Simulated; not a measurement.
# Si3LiCa4N6, PBE: a self-consistent calculation at fixed positions

Program: an electronic-structure code (development build), plane waves with its own PAW datasets. The cell is a known structure type with other elements put in, at an estimated volume. It was generated, and needn't be a real material.

## Input

Lengths are in Å, energies in eV and positions fractional. Keys for the starting density, mixing and convergence are left out.

```yaml
crystal:
  lattice:
    - [-3.73551, 3.73551, 3.73551]
    - [3.73551, -3.73551, 3.73551]
    - [3.73551, 3.73551, -3.73551]
  atoms:
    - { symbol: Si, position: [0.0, 0.5, 0.5] }
    - { symbol: Si, position: [0.5, 0.0, 0.5] }
    - { symbol: Si, position: [0.5, 0.5, 0.0] }
    - { symbol: Li, position: [0.0, 0.0, 0.0] }
    - { symbol: Ca, position: [0.5, 0.5, 0.5] }
    - { symbol: Ca, position: [0.5, 0.0, 0.0] }
    - { symbol: Ca, position: [0.0, 0.0, 0.5] }
    - { symbol: Ca, position: [0.0, 0.5, 0.0] }
    - { symbol: "N", position: [0.0, 0.313, 0.313] }
    - { symbol: "N", position: [0.313, 0.0, 0.313] }
    - { symbol: "N", position: [0.0, 0.687, 0.687] }
    - { symbol: "N", position: [0.687, 0.0, 0.687] }
    - { symbol: "N", position: [0.313, 0.313, 0.0] }
    - { symbol: "N", position: [0.687, 0.687, 0.0] }
kpoints:
  mp_grid: { grid: [4, 4, 4], shift: [0.0, 0.0, 0.0] }
magnetization:
  spin_polarized: false
scf:
  occupations: { method: fermi_dirac }
  lower_state_search: "off"
hamiltonian:
  pseudopotentials: { kind: paw }
  xc: pbe
basis:
  ecutwfc: 420
```

## Result

- Free energy: -11682.0165 eV per cell, -834.4297 eV per atom (its zero depends on the PAW datasets)
- Energy extrapolated to zero smearing: -11681.9483 eV per cell
- Valence electrons: 85
- k-points at the start of the run: 8
- Spin: not polarised

Electrons near each atom are the smooth valence density's integral over a sphere (radii in Å: Si 1.40, Li 1.40, Ca 1.40, N 1.02). The spheres may overlap, only waves up to 11 Å⁻¹ are summed, and the values aren't ionic charges.

| Atom | Electrons |
|---|---|
| Si 1 | 6.92 |
| Si 2 | 6.92 |
| Si 3 | 6.92 |
| Li 4 | 2.85 |
| Ca 5 | 8.42 |
| Ca 6 | 8.42 |
| Ca 7 | 8.42 |
| Ca 8 | 8.42 |
| N 9 | 5.20 |
| N 10 | 5.20 |
| N 11 | 5.20 |
| N 12 | 5.20 |
| N 13 | 5.20 |
| N 14 | 5.20 |

Long-wave Fourier components of the smooth valence density, as its integral over the cell times exp(-iG·r), in electrons:

| h k l | d, Å | Re | Im |
|---|---|---|---|
| 1 0 0 | 5.283 | 1.98 | 0.00 |
| 0 0 1 | 5.283 | 1.98 | 0.00 |
| 0 1 0 | 5.283 | 1.98 | 0.00 |
| 0 1 -1 | 5.283 | 1.98 | 0.00 |
| 1 0 -1 | 5.283 | 1.98 | 0.00 |
| 1 -1 0 | 5.283 | 1.98 | 0.00 |
| 1 1 -1 | 3.736 | -8.48 | 0.00 |
| 1 -1 1 | 3.736 | -8.48 | 0.00 |
| 1 -1 -1 | 3.736 | -8.48 | 0.00 |
| 0 1 1 | 3.050 | -9.88 | 0.00 |
| 0 1 -2 | 3.050 | -9.88 | 0.00 |
| 0 2 -1 | 3.050 | -9.88 | 0.00 |
| 1 0 1 | 3.050 | -9.88 | 0.00 |
| 1 1 0 | 3.050 | -9.88 | 0.00 |

This state isn't known to be the ground state.
